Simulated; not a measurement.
# PLiSe4Zn, PBE: a self-consistent calculation at fixed positions

Program: an electronic-structure code (development build), plane waves with its own PAW datasets. The cell is a known structure type with other elements put in, then strained and with its atoms displaced. It was generated, and needn't be a real material.

## Input

Lengths are in Å, energies in eV and positions fractional. Keys for the starting density, mixing and convergence are left out.

```yaml
crystal:
  lattice:
    - [-0.019152, 5.96877, 0.034613]
    - [5.933176, -0.019152, -0.026316]
    - [2.977453, 2.947923, -4.627749]
  atoms:
    - { symbol: P, position: [0.738911, 0.254083, 0.508053] }
    - { symbol: Li, position: [0.452868, 0.510232, 0.994209] }
    - { symbol: Se, position: [0.426393, 0.929979, 0.707423] }
    - { symbol: Se, position: [0.075719, 0.169525, 0.27527] }
    - { symbol: Se, position: [0.860502, 0.3404, 0.724286] }
    - { symbol: Se, position: [0.65031, 0.621197, 0.281403] }
    - { symbol: Zn, position: [0.997153, 0.030395, 0.99544] }
kpoints:
  mp_grid: { grid: [4, 4, 4], shift: [0.5, 0.5, 0.0] }
magnetization:
  spin_polarized: false
scf:
  occupations: { method: fermi_dirac }
  lower_state_search: "off"
hamiltonian:
  pseudopotentials: { kind: paw }
  xc: pbe
basis:
  ecutwfc: 420
```

## Result

- Free energy: -26157.9877 eV per cell, -3736.8554 eV per atom (its zero depends on the PAW datasets)
- Energy extrapolated to zero smearing: -26157.9877 eV per cell
- Valence electrons: 84
- k-points at the start of the run: 32
- Spin: not polarised

Electrons near each atom are the smooth valence density's integral over a sphere (radii in Å: P 1.39, Li 1.40, Se 1.40, Zn 1.40). The spheres may overlap, only waves up to 11 Å⁻¹ are summed, and the values aren't ionic charges.

| Atom | Electrons |
|---|---|
| P 1 | 5.76 |
| Li 2 | 2.94 |
| Se 3 | 15.31 |
| Se 4 | 15.32 |
| Se 5 | 15.40 |
| Se 6 | 15.17 |
| Zn 7 | 11.42 |

Long-wave Fourier components of the smooth valence density, as its integral over the cell times exp(-iG·r), in electrons:

| h k l | d, Å | Re | Im |
|---|---|---|---|
| 1 0 0 | 5.044 | 8.46 | 12.1 |
| 0 1 1 | 5.016 | 10.0 | 9.94 |
| 1 0 1 | 4.991 | 9.75 | -12.2 |
| 0 1 0 | 4.976 | 9.37 | -13.3 |
| 0 0 1 | 4.631 | -1.29 | 0.28 |
| 1 -1 0 | 4.221 | 6.52 | 8.71 |
| 1 1 1 | 4.194 | 7.34 | 5.88 |
| 1 -1 -1 | 3.143 | 10.2 | 43.5 |
| 1 1 0 | 3.112 | 7.33 | -42.5 |
| 1 1 2 | 3.106 | 15.8 | 39.8 |
| 1 -1 1 | 3.098 | 15.9 | -39.4 |
| 2 0 1 | 2.984 | -28.0 | 2.65 |
| 0 2 1 | 2.966 | -26.4 | 3.89 |
| 1 0 -1 | 2.756 | 7.48 | 2.83 |

This state isn't known to be the ground state.
